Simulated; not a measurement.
# CsCl, ωPBEh: a self-consistent calculation at fixed positions

Program: an electronic-structure code (development build), plane waves with its own PAW datasets. The cell is a known structure type with other elements put in, at an estimated volume. It was generated, and needn't be a real material.

## Input

Lengths are in Å, energies in eV and positions fractional. Keys for the starting density, mixing and convergence are left out.

```yaml
crystal:
  lattice:
    - [4.235211, 0.0, 0.0]
    - [0.0, 4.235211, 0.0]
    - [0.0, 0.0, 4.235211]
  atoms:
    - { symbol: Cs, position: [0.0, 0.0, 0.0] }
    - { symbol: Cl, position: [0.5, 0.5, 0.5] }
kpoints:
  mp_grid: { grid: [3, 3, 3], shift: [0, 0, 0] }
magnetization:
  spin_polarized: false
scf:
  occupations: { method: fermi_dirac }
hamiltonian:
  pseudopotentials: { kind: paw }
  xc: wpbeh
basis:
  ecutwfc: 420
```

## Result

The hybrid ran on the mesh above. Its free energy and density were then corrected to a 4×4×4 mesh, by adding the change that a PBE run showed between the two meshes.

- Free energy: -6756.4758 eV per cell, -3378.2379 eV per atom (its zero depends on the PAW datasets)
- Valence electrons: 16
- k-points at the start of the run: 4
- Spin: not polarised

Electrons near each atom are the smooth valence density's integral over a sphere (radii in Å: Cs 1.40, Cl 1.28). The spheres may overlap, only waves up to 11 Å⁻¹ are summed, and the values aren't ionic charges.

| Atom | Electrons |
|---|---|
| Cs 1 | 6.68 |
| Cl 2 | 6.21 |

Long-wave Fourier components of the smooth valence density, as its integral over the cell times exp(-iG·r), in electrons:

| h k l | d, Å | Re | Im |
|---|---|---|---|
| 0 0 1 | 4.235 | -0.20 | 0.00 |
| 0 1 0 | 4.235 | -0.20 | 0.00 |
| 1 0 0 | 4.235 | -0.20 | 0.00 |
| 0 1 1 | 2.995 | 6.53 | 0.00 |
| 0 1 -1 | 2.995 | 6.53 | 0.00 |
| 1 0 1 | 2.995 | 6.53 | 0.00 |
| 1 0 -1 | 2.995 | 6.53 | 0.00 |
| 1 1 0 | 2.995 | 6.53 | 0.00 |
| 1 -1 0 | 2.995 | 6.53 | 0.00 |
| 1 1 1 | 2.445 | -0.64 | 0.00 |
| 1 1 -1 | 2.445 | -0.64 | 0.00 |
| 1 -1 1 | 2.445 | -0.64 | 0.00 |
| 1 -1 -1 | 2.445 | -0.64 | 0.00 |
| 0 0 2 | 2.118 | 2.51 | 0.00 |

This state isn't known to be the ground state.
